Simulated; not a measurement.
# PbMn12, PBE: a self-consistent calculation at fixed positions

Program: an electronic-structure code (development build), plane waves with its own PAW datasets. The cell is a known structure type with other elements put in, then strained and with its atoms displaced. It was generated, and needn't be a real material.

## Input

Lengths are in Å, energies in eV and positions fractional. Keys for the starting density, mixing and convergence are left out.

```yaml
crystal:
  lattice:
    - [0.071408, -0.167785, 4.845321]
    - [4.268242, -4.574057, 2.638345]
    - [4.126977, 4.5042, -2.509565]
  atoms:
    - { symbol: Pb, position: [0.025531, 0.978347, 0.990405] }
    - { symbol: Mn, position: [0.985921, 0.346468, 0.327993] }
    - { symbol: Mn, position: [0.35751, 0.629082, 0.356043] }
    - { symbol: Mn, position: [0.963704, 0.639163, 0.626857] }
    - { symbol: Mn, position: [0.639848, 0.377156, 0.64139] }
    - { symbol: Mn, position: [0.462278, 0.785468, 0.764555] }
    - { symbol: Mn, position: [0.301172, 0.245609, 0.782104] }
    - { symbol: Mn, position: [0.468662, 0.227804, 0.179591] }
    - { symbol: Mn, position: [0.697671, 0.770016, 0.219109] }
    - { symbol: Mn, position: [0.515363, 0.999905, 0.497207] }
    - { symbol: Mn, position: [0.447872, 0.495772, 0.979235] }
    - { symbol: Mn, position: [0.023141, 0.00695, 0.497695] }
    - { symbol: Mn, position: [0.998678, 0.50227, 0.006441] }
kpoints:
  mp_grid: { grid: [4, 3, 3], shift: [0.0, 0.0, 0.0] }
magnetization:
  spin_polarized: false
scf:
  occupations: { method: fermi_dirac }
  lower_state_search: "off"
hamiltonian:
  pseudopotentials: { kind: paw }
  xc: pbe
basis:
  ecutwfc: 420
```

## Result

- Free energy: -58686.4772 eV per cell, -4514.3444 eV per atom (its zero depends on the PAW datasets)
- Energy extrapolated to zero smearing: -58686.0877 eV per cell
- Valence electrons: 194
- k-points at the start of the run: 19
- Spin: not polarised

Electrons near each atom are the smooth valence density's integral over a sphere (radii in Å: Pb 1.40, Mn 1.40). The spheres may overlap, only waves up to 11 Å⁻¹ are summed, and the values aren't ionic charges.

| Atom | Electrons |
|---|---|
| Pb 1 | 12.04 |
| Mn 2 | 14.50 |
| Mn 3 | 14.63 |
| Mn 4 | 14.57 |
| Mn 5 | 14.55 |
| Mn 6 | 14.67 |
| Mn 7 | 14.99 |
| Mn 8 | 14.73 |
| Mn 9 | 14.70 |
| Mn 10 | 14.82 |
| Mn 11 | 15.21 |
| Mn 12 | 14.78 |
| Mn 13 | 15.09 |

Long-wave Fourier components of the smooth valence density, as its integral over the cell times exp(-iG·r), in electrons:

| h k l | d, Å | Re | Im |
|---|---|---|---|
| 0 1 0 | 6.149 | -17.0 | 0.16 |
| 0 0 1 | 6.060 | -8.88 | 0.31 |
| 0 1 -1 | 4.447 | -17.6 | -3.99 |
| 1 1 -1 | 4.375 | -6.15 | 4.43 |
| 1 1 0 | 4.244 | -10.2 | -0.19 |
| 0 1 1 | 4.196 | -19.3 | -5.04 |
| 1 0 -1 | 4.138 | -9.88 | -4.06 |
| 1 0 0 | 4.131 | -12.8 | -7.58 |
| 1 2 -1 | 3.179 | 13.5 | -4.08 |
| 1 1 -2 | 3.109 | 7.31 | -0.29 |
| 1 2 0 | 3.080 | 11.3 | -2.97 |
| 0 2 0 | 3.074 | 3.33 | 4.69 |
| 0 0 2 | 3.030 | 2.10 | -4.47 |
| 1 0 -2 | 2.979 | 2.75 | -3.60 |

This state isn't known to be the ground state.
